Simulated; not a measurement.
# Fe2S4, a composed functional: a self-consistent calculation at fixed positions

Program: an electronic-structure code (development build), plane waves with its own PAW datasets. The cell is strained, with displaced atoms. It was generated, and needn't be a real material.

## Input

Lengths are in Å, energies in eV and positions fractional. Keys for the starting density, mixing and convergence are left out.

```yaml
crystal:
  lattice:
    - [4.441151, -0.060827, 0.057892]
    - [-0.074237, 5.367912, 0.047484]
    - [0.044124, 0.029653, 3.381505]
  atoms:
    - { symbol: Fe, position: [0.040028, 0.992869, 0.046109], spin: 4.0 }
    - { symbol: Fe, position: [0.525644, 0.486048, 0.487306], spin: 4.0 }
    - { symbol: S, position: [0.169523, 0.348352, 0.023097] }
    - { symbol: S, position: [0.815178, 0.651554, 0.940457] }
    - { symbol: S, position: [0.712137, 0.083487, 0.567913] }
    - { symbol: S, position: [0.285364, 0.874415, 0.453006] }
kpoints:
  mp_grid: { grid: [4, 4, 5], shift: [0.0, 0.5, 0.0] }
magnetization:
  spin_polarized: true
scf:
  occupations: { method: fermi_dirac }
hamiltonian:
  pseudopotentials: { kind: paw }
  xc: { exchange: { rpbe: 0.4, rpw86: 0.6 }, correlation: lyp }
basis:
  ecutwfc: 420
```

## Result

- Free energy: -12647.3178 eV per cell, -2107.8863 eV per atom (its zero depends on the PAW datasets)
- Energy extrapolated to zero smearing: -12647.2915 eV per cell
- Valence electrons: 56
- k-points at the start of the run: 40
- Spin: collinear, with every site's spin moment under 0.01 μB

Electrons near each atom are the smooth valence density's integral over a sphere (radii in Å: Fe 1.40, S 1.32). The spheres may overlap, only waves up to 11 Å⁻¹ are summed, and the values aren't ionic charges.

| Atom | Electrons |
|---|---|
| Fe 1 | 17.40 |
| Fe 2 | 16.04 |
| S 3 | 5.72 |
| S 4 | 5.68 |
| S 5 | 5.59 |
| S 6 | 5.97 |

Long-wave Fourier components of the smooth valence density, as its integral over the cell times exp(-iG·r), in electrons:

| h k l | d, Å | Re | Im |
|---|---|---|---|
| 0 1 0 | 5.366 | 1.88 | 0.31 |
| 1 0 0 | 4.439 | 1.49 | -1.08 |
| 1 -1 0 | 3.468 | 22.0 | -5.93 |
| 0 0 1 | 3.380 | -0.28 | -3.46 |
| 1 1 0 | 3.374 | 20.6 | -3.36 |
| 0 1 1 | 2.884 | 15.8 | -1.51 |
| 0 1 -1 | 2.837 | 15.6 | 3.09 |
| 1 0 1 | 2.724 | 20.4 | -6.41 |
| 0 2 0 | 2.683 | 20.9 | 3.08 |
| 1 0 -1 | 2.656 | 25.9 | -2.14 |
| 1 -1 1 | 2.432 | 2.46 | -3.88 |
| 1 1 1 | 2.427 | -6.53 | -5.52 |
| 1 -1 -1 | 2.410 | 4.42 | 2.91 |
| 1 1 -1 | 2.351 | -3.06 | 2.46 |

This state isn't known to be the ground state.
